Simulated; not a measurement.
# LiCl, LDA: a self-consistent calculation at fixed positions

Program: an electronic-structure code (development build), plane waves with its own PAW datasets. The cell is a known structure type with other elements put in, at an estimated volume, with no exact symmetry. It was generated, and needn't be a real material.

## Input

Lengths are in Å, energies in eV and positions fractional. Keys for the starting density, mixing and convergence are left out.

```yaml
crystal:
  lattice:
    - [-0.0303159, 2.74002056, 2.75001526]
    - [2.67503284, 0.04490251, 2.67479684]
    - [2.71817544, 2.70794474, 0.00175991]
  atoms:
    - { symbol: Li, position: [0.961703, 0.014803, 0.992819] }
    - { symbol: Cl, position: [0.490275, 0.463425, 0.553585] }
kpoints:
  mp_grid: { grid: [6, 6, 6], shift: [0.0, 0.0, 0.0] }
magnetization:
  spin_polarized: false
scf:
  occupations: { method: fermi_dirac }
  lower_state_search: "off"
hamiltonian:
  pseudopotentials: { kind: paw }
  xc: lda
basis:
  ecutwfc: 420
```

## Result

- Free energy: -1249.2552 eV per cell, -624.6276 eV per atom (its zero depends on the PAW datasets)
- Energy extrapolated to zero smearing: -1249.2552 eV per cell
- Valence electrons: 10
- k-points at the start of the run: 112
- Spin: not polarised

Electrons near each atom are the smooth valence density's integral over a sphere (radii in Å: Li 1.40, Cl 1.28). The spheres may overlap, only waves up to 11 Å⁻¹ are summed, and the values aren't ionic charges.

| Atom | Electrons |
|---|---|
| Li 1 | 2.49 |
| Cl 2 | 6.19 |

Long-wave Fourier components of the smooth valence density, as its integral over the cell times exp(-iG·r), in electrons:

| h k l | d, Å | Re | Im |
|---|---|---|---|
| 1 0 0 | 3.180 | -2.02 | 0.22 |
| 1 1 1 | 3.133 | -1.94 | 0.54 |
| 0 0 1 | 3.130 | -1.69 | 1.35 |
| 0 1 0 | 3.064 | -1.72 | -1.02 |
| 0 1 1 | 2.711 | 4.68 | -0.40 |
| 1 1 0 | 2.710 | 4.55 | 1.10 |
| 1 0 1 | 2.701 | 4.48 | -0.31 |
| 1 0 -1 | 1.943 | 2.57 | 0.76 |
| 2 1 1 | 1.941 | 2.55 | 0.64 |
| 1 1 2 | 1.918 | 2.49 | -0.09 |
| 1 -1 0 | 1.908 | 2.49 | 0.29 |
| 1 2 1 | 1.891 | 2.53 | 0.35 |
| 0 1 -1 | 1.886 | 2.35 | 0.38 |
| 2 1 0 | 1.658 | 0.71 | 0.33 |

This state isn't known to be the ground state.
